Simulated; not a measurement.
# Ba2Ru2F8, PBE: a self-consistent calculation at fixed positions

Program: an electronic-structure code (development build), plane waves with its own PAW datasets. The cell is a known structure type with other elements put in, then strained and with its atoms displaced. It was generated, and needn't be a real material.

## Input

Lengths are in Å, energies in eV and positions fractional. Keys for the starting density, mixing and convergence are left out.

```yaml
crystal:
  lattice:
    - [4.371762, -0.011821, 0.005607]
    - [2.206424, -7.607691, -0.099553]
    - [-0.007798, -0.081922, -6.142627]
  atoms:
    - { symbol: Ba, position: [0.162089, 0.682778, 0.040725] }
    - { symbol: Ba, position: [0.809468, 0.268473, 0.536254] }
    - { symbol: Ru, position: [0.520101, 0.797067, 0.501616] }
    - { symbol: Ru, position: [0.376698, 0.190746, 0.978321] }
    - { symbol: F, position: [0.274109, 0.418172, 0.780429] }
    - { symbol: F, position: [0.718925, 0.595251, 0.300488] }
    - { symbol: F, position: [0.398612, 0.320683, 0.244337] }
    - { symbol: F, position: [0.701874, 0.662945, 0.791737] }
    - { symbol: F, position: [0.490693, 0.954097, 0.160804] }
    - { symbol: F, position: [0.446537, 0.064242, 0.684942] }
    - { symbol: F, position: [0.904154, 0.168818, 0.95377] }
    - { symbol: F, position: [0.078556, 0.845455, 0.485478] }
kpoints:
  mp_grid: { grid: [4, 3, 3], shift: [0.0, 0.0, 0.0] }
magnetization:
  spin_polarized: false
scf:
  occupations: { method: fermi_dirac }
  lower_state_search: "off"
hamiltonian:
  pseudopotentials: { kind: paw }
  xc: pbe
basis:
  ecutwfc: 420
```

## Result

- Free energy: -30128.4657 eV per cell, -2510.7055 eV per atom (its zero depends on the PAW datasets)
- Energy extrapolated to zero smearing: -30128.4036 eV per cell
- Valence electrons: 108
- k-points at the start of the run: 19
- Spin: not polarised

Electrons near each atom are the smooth valence density's integral over a sphere (radii in Å: Ba 1.40, Ru 1.40, F 0.96). The spheres may overlap, only waves up to 11 Å⁻¹ are summed, and the values aren't ionic charges.

| Atom | Electrons |
|---|---|
| Ba 1 | 7.31 |
| Ba 2 | 7.33 |
| Ru 3 | 15.13 |
| Ru 4 | 15.16 |
| F 5 | 6.70 |
| F 6 | 6.71 |
| F 7 | 6.74 |
| F 8 | 6.70 |
| F 9 | 6.67 |
| F 10 | 6.70 |
| F 11 | 6.68 |
| F 12 | 6.74 |

Long-wave Fourier components of the smooth valence density, as its integral over the cell times exp(-iG·r), in electrons:

| h k l | d, Å | Re | Im |
|---|---|---|---|
| 0 1 0 | 7.600 | 7.19 | -1.20 |
| 0 0 1 | 6.141 | 1.67 | 3.62 |
| 0 1 1 | 4.840 | 4.84 | -20.9 |
| 0 1 -1 | 4.715 | -6.56 | -22.8 |
| 1 1 0 | 4.207 | -19.0 | -4.13 |
| 1 0 0 | 4.195 | -26.3 | -6.08 |
| 0 2 0 | 3.800 | -23.2 | -5.64 |
| 1 0 -1 | 3.480 | 0.22 | -14.1 |
| 1 1 1 | 3.479 | -8.94 | 11.8 |
| 1 1 -1 | 3.463 | -7.49 | 18.3 |
| 1 0 1 | 3.448 | 3.61 | -8.59 |
| 1 2 0 | 3.319 | 13.8 | -2.84 |
| 1 -1 0 | 3.301 | 2.96 | -4.78 |
| 0 2 1 | 3.271 | 9.32 | -22.1 |

This state isn't known to be the ground state.
